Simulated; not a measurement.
# Sb2TiDy6, PBE: a self-consistent calculation at fixed positions

Program: an electronic-structure code (development build), plane waves with its own PAW datasets. The cell is a known structure type with other elements put in, then strained and with its atoms displaced. It was generated, and needn't be a real material.

## Input

Lengths are in Å, energies in eV and positions fractional. Keys for the starting density, mixing and convergence are left out.

```yaml
crystal:
  lattice:
    - [4.12979, 7.156025, -0.000237]
    - [-4.13092, 7.156678, 0.001148]
    - [-0.000706, 0.000268, 4.21332]
  atoms:
    - { symbol: Sb, position: [0.324709, 0.331232, 0.892246] }
    - { symbol: Sb, position: [0.675297, 0.652085, 0.046376] }
    - { symbol: Ti, position: [0.030379, 0.983296, 0.488302] }
    - { symbol: Dy, position: [0.583218, 0.379419, 0.493398] }
    - { symbol: Dy, position: [0.437785, 4.3e-05, 0.457829] }
    - { symbol: Dy, position: [0.995857, 0.573959, 0.549627] }
    - { symbol: Dy, position: [0.250005, 0.702437, 0.940405] }
    - { symbol: Dy, position: [0.734856, 0.042404, 0.990458] }
    - { symbol: Dy, position: [0.008361, 0.215219, 0.98383] }
kpoints:
  mp_grid: { grid: [3, 3, 4], shift: [0.0, 0.0, 0.5] }
magnetization:
  spin_polarized: false
scf:
  occupations: { method: fermi_dirac }
  lower_state_search: "off"
hamiltonian:
  pseudopotentials: { kind: paw }
  xc: pbe
basis:
  ecutwfc: 420
```

## Result

- Free energy: -79082.3433 eV per cell, -8786.9270 eV per atom (its zero depends on the PAW datasets)
- Energy extrapolated to zero smearing: -79080.1672 eV per cell
- Valence electrons: 162
- k-points at the start of the run: 18
- Spin: not polarised

Electrons near each atom are the smooth valence density's integral over a sphere (radii in Å: Sb 1.40, Ti 1.40, Dy 1.40). The spheres may overlap, only waves up to 11 Å⁻¹ are summed, and the values aren't ionic charges.

| Atom | Electrons |
|---|---|
| Sb 1 | 13.44 |
| Sb 2 | 13.21 |
| Ti 3 | 10.89 |
| Dy 4 | 17.98 |
| Dy 5 | 17.89 |
| Dy 6 | 17.93 |
| Dy 7 | 18.03 |
| Dy 8 | 18.03 |
| Dy 9 | 18.04 |

Long-wave Fourier components of the smooth valence density, as its integral over the cell times exp(-iG·r), in electrons:

| h k l | d, Å | Re | Im |
|---|---|---|---|
| 1 1 0 | 7.156 | 4.94 | 8.67 |
| 0 1 0 | 7.155 | 1.31 | -9.10 |
| 1 0 0 | 7.154 | 0.54 | -0.46 |
| 0 0 1 | 4.213 | 10.6 | 11.4 |
| 1 2 0 | 4.132 | 2.03 | -7.44 |
| 2 1 0 | 4.131 | 4.21 | -8.66 |
| 1 -1 0 | 4.130 | -8.29 | 2.06 |
| 0 1 1 | 3.631 | 6.19 | -10.7 |
| 1 1 1 | 3.631 | -0.91 | 0.21 |
| 1 0 -1 | 3.631 | -3.48 | -6.44 |
| 1 1 -1 | 3.631 | 23.5 | -2.72 |
| 1 0 1 | 3.630 | 19.6 | 8.69 |
| 0 1 -1 | 3.630 | 1.30 | 8.73 |
| 2 2 0 | 3.578 | 15.2 | 11.2 |

This state isn't known to be the ground state.
